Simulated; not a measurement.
# Ba3NiSc2O9, PBE +U: a self-consistent calculation at fixed positions

Program: an electronic-structure code (development build), plane waves with its own PAW datasets. The cell is a known structure type with other elements put in, then strained and with its atoms displaced. It was generated, and needn't be a real material.

## Input

Lengths are in Å, energies in eV and positions fractional. Keys for the starting density, mixing and convergence are left out.

```yaml
crystal:
  lattice:
    - [6.058609, 0.137693, -0.088772]
    - [-2.910054, 4.879383, -0.001179]
    - [-0.109128, -0.064678, 6.990208]
  atoms:
    - { symbol: Ba, position: [0.333367, 0.673753, 0.656902] }
    - { symbol: Ba, position: [0.663693, 0.326284, 0.340272] }
    - { symbol: Ba, position: [0.001221, 0.993182, 0.999734] }
    - { symbol: Ni, position: [0.001755, 0.003633, 0.498335], spin: 2.0 }
    - { symbol: Sc, position: [0.328459, 0.664091, 0.175979] }
    - { symbol: Sc, position: [0.6625, 0.331135, 0.824627] }
    - { symbol: O, position: [0.500184, 0.998218, 0.002426] }
    - { symbol: O, position: [0.999204, 0.49628, 0.99726] }
    - { symbol: O, position: [0.495785, 0.496623, 0.003223] }
    - { symbol: O, position: [0.169631, 0.339578, 0.325781] }
    - { symbol: O, position: [0.663717, 0.828696, 0.322964] }
    - { symbol: O, position: [0.167548, 0.837831, 0.324213] }
    - { symbol: O, position: [0.345183, 0.169605, 0.686474] }
    - { symbol: O, position: [0.838314, 0.662736, 0.676013] }
    - { symbol: O, position: [0.834782, 0.165065, 0.668975] }
kpoints:
  mp_grid: { grid: [4, 4, 3], shift: [0.0, 0.0, 0.0] }
magnetization:
  spin_polarized: true
scf:
  occupations: { method: tetrahedron }
hamiltonian:
  pseudopotentials: { kind: paw }
  xc: pbe
  hubbard:
    sites: [{ species: Ni, l: d, u_eff: 3.56 }]
    projectors: all-electron-ortho-atomic
basis:
  ecutwfc: 420
```

## Result

- Free energy: -33076.8893 eV per cell, -2205.1260 eV per atom (its zero depends on the PAW datasets)
- Valence electrons: 124
- k-points at the start of the run: 26
- Spin: collinear
- Total spin moment of the cell: about -2.0 μB

Electrons near each atom are the smooth valence density's integral over a sphere (radii in Å: Ba 1.40, Ni 1.38, Sc 1.40, O 0.95). The spheres may overlap, only waves up to 11 Å⁻¹ are summed, and the values aren't ionic charges. The spin moments are the program's own, from other spheres that don't overlap.

| Atom | Electrons | Spin moment, μB |
|---|---|---|
| Ba 1 | 7.39 | 0.00 |
| Ba 2 | 7.39 | 0.00 |
| Ba 3 | 7.39 | 0.00 |
| Ni 4 | 17.44 | 1.23 |
| Sc 5 | 10.53 | 0.02 |
| Sc 6 | 10.57 | 0.02 |
| O 7 | 5.59 | -0.44 |
| O 8 | 5.58 | -0.44 |
| O 9 | 5.57 | -0.47 |
| O 10 | 5.61 | -0.26 |
| O 11 | 5.57 | -0.32 |
| O 12 | 5.60 | -0.27 |
| O 13 | 5.62 | -0.25 |
| O 14 | 5.59 | -0.30 |
| O 15 | 5.57 | -0.33 |

Eigenvalues of the Hubbard occupation matrices (spin up; spin down):

- Ni 4 3d: 0.84 0.92 0.99 0.99 1.00; 0.23 0.27 1.00 1.00 1.00

Long-wave Fourier components of the smooth valence density, as its integral over the cell times exp(-iG·r), in electrons:

| h k l | d, Å | Re | Im |
|---|---|---|---|
| 0 0 1 | 6.987 | -6.96 | -0.31 |
| 1 0 0 | 5.271 | 6.82 | -0.68 |
| 1 -1 0 | 5.058 | 6.44 | -0.42 |
| 0 1 0 | 4.944 | 7.38 | -0.39 |
| 1 0 -1 | 4.281 | -5.48 | -0.11 |
| 1 0 1 | 4.139 | -30.3 | -0.50 |
| 1 -1 -1 | 4.128 | -30.2 | -0.28 |
| 0 1 -1 | 4.069 | -30.2 | 0.19 |
| 1 -1 1 | 4.067 | -4.32 | -1.16 |
| 0 1 1 | 4.003 | -5.38 | 0.24 |
| 0 0 2 | 3.494 | 3.64 | 0.32 |
| 2 -1 0 | 3.026 | 23.2 | 0.55 |
| 1 0 -2 | 2.960 | 22.4 | 0.17 |
| 1 1 0 | 2.953 | 22.5 | 0.66 |

This state isn't known to be the ground state.
